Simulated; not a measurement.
# Bi2Pb3Cl8Se2, a composed functional: a self-consistent calculation at fixed positions

Program: an electronic-structure code (development build), plane waves with its own PAW datasets. The cell is a known structure type with other elements put in, then strained and with its atoms displaced. It was generated, and needn't be a real material.

## Input

Lengths are in Å, energies in eV and positions fractional. Keys for the starting density, mixing and convergence are left out.

```yaml
crystal:
  lattice:
    - [-0.075355, 7.448245, -0.042457]
    - [6.540169, -3.790144, 0.030456]
    - [4.162073, 0.00522, -8.354202]
  atoms:
    - { symbol: Bi, position: [0.141246, 0.286091, 0.5769] }
    - { symbol: Bi, position: [0.863445, 0.758249, 0.404895] }
    - { symbol: Pb, position: [0.503452, 0.527301, 0.009709] }
    - { symbol: Pb, position: [0.035201, 0.539698, 0.982084] }
    - { symbol: Pb, position: [0.494746, 0.0092, 0.970486] }
    - { symbol: Cl, position: [0.732412, 0.97124, 0.518197] }
    - { symbol: Cl, position: [0.226493, 0.968663, 0.490473] }
    - { symbol: Cl, position: [0.455212, 0.408361, 0.672921] }
    - { symbol: Cl, position: [0.055925, 0.636704, 0.261387] }
    - { symbol: Cl, position: [0.523908, 0.596639, 0.3004] }
    - { symbol: Cl, position: [0.915466, 0.383951, 0.712769] }
    - { symbol: Cl, position: [0.974002, 0.903251, 0.8355] }
    - { symbol: Cl, position: [0.038288, 0.060979, 0.140664] }
    - { symbol: Se, position: [0.639977, 0.247058, 0.128295] }
    - { symbol: Se, position: [0.389118, 0.737945, 0.892044] }
kpoints:
  mp_grid: { grid: [3, 3, 2], shift: [0.0, 0.5, 0.0] }
magnetization:
  spin_polarized: false
scf:
  occupations: { method: gaussian, width: 0.0353 }
  lower_state_search: "off"
hamiltonian:
  pseudopotentials: { kind: paw }
  xc: { exchange: r2scan, correlation: pbe }
basis:
  ecutwfc: 500
```

## Result

- Free energy: -80202.6146 eV per cell, -5346.8410 eV per atom (its zero depends on the PAW datasets)
- Energy extrapolated to zero smearing: -80202.6146 eV per cell
- Valence electrons: 160
- k-points at the start of the run: 10
- Spin: not polarised

Electrons near each atom are the smooth valence density's integral over a sphere (radii in Å: Bi 1.40, Pb 1.40, Cl 1.28, Se 1.40). The spheres may overlap, only waves up to 11 Å⁻¹ are summed, and the values aren't ionic charges.

| Atom | Electrons |
|---|---|
| Bi 1 | 12.58 |
| Bi 2 | 12.65 |
| Pb 3 | 12.35 |
| Pb 4 | 12.27 |
| Pb 5 | 12.26 |
| Cl 6 | 6.22 |
| Cl 7 | 6.23 |
| Cl 8 | 6.34 |
| Cl 9 | 6.26 |
| Cl 10 | 6.30 |
| Cl 11 | 6.24 |
| Cl 12 | 6.27 |
| Cl 13 | 6.32 |
| Se 14 | 15.24 |
| Se 15 | 16.29 |

Long-wave Fourier components of the smooth valence density, as its integral over the cell times exp(-iG·r), in electrons:

| h k l | d, Å | Re | Im |
|---|---|---|---|
| 0 0 1 | 8.360 | 24.3 | 0.43 |
| 1 -1 0 | 6.341 | -2.84 | 2.54 |
| 0 1 1 | 6.259 | -7.96 | 3.99 |
| 1 0 0 | 6.209 | -5.42 | -1.13 |
| 0 1 0 | 5.823 | -9.65 | 8.33 |
| 1 -1 -1 | 5.735 | -15.8 | 3.50 |
| 1 0 1 | 5.703 | -12.3 | -2.64 |
| 1 -1 1 | 4.567 | -51.6 | -2.78 |
| 1 0 -1 | 4.483 | -44.3 | -0.80 |
| 0 1 2 | 4.464 | -46.9 | 8.95 |
| 0 0 2 | 4.180 | 30.4 | 1.68 |
| 0 1 -1 | 4.014 | -9.23 | 4.78 |
| 1 0 2 | 3.947 | -4.76 | -7.52 |
| 1 -1 -2 | 3.936 | -1.06 | 8.68 |

This state isn't known to be the ground state.
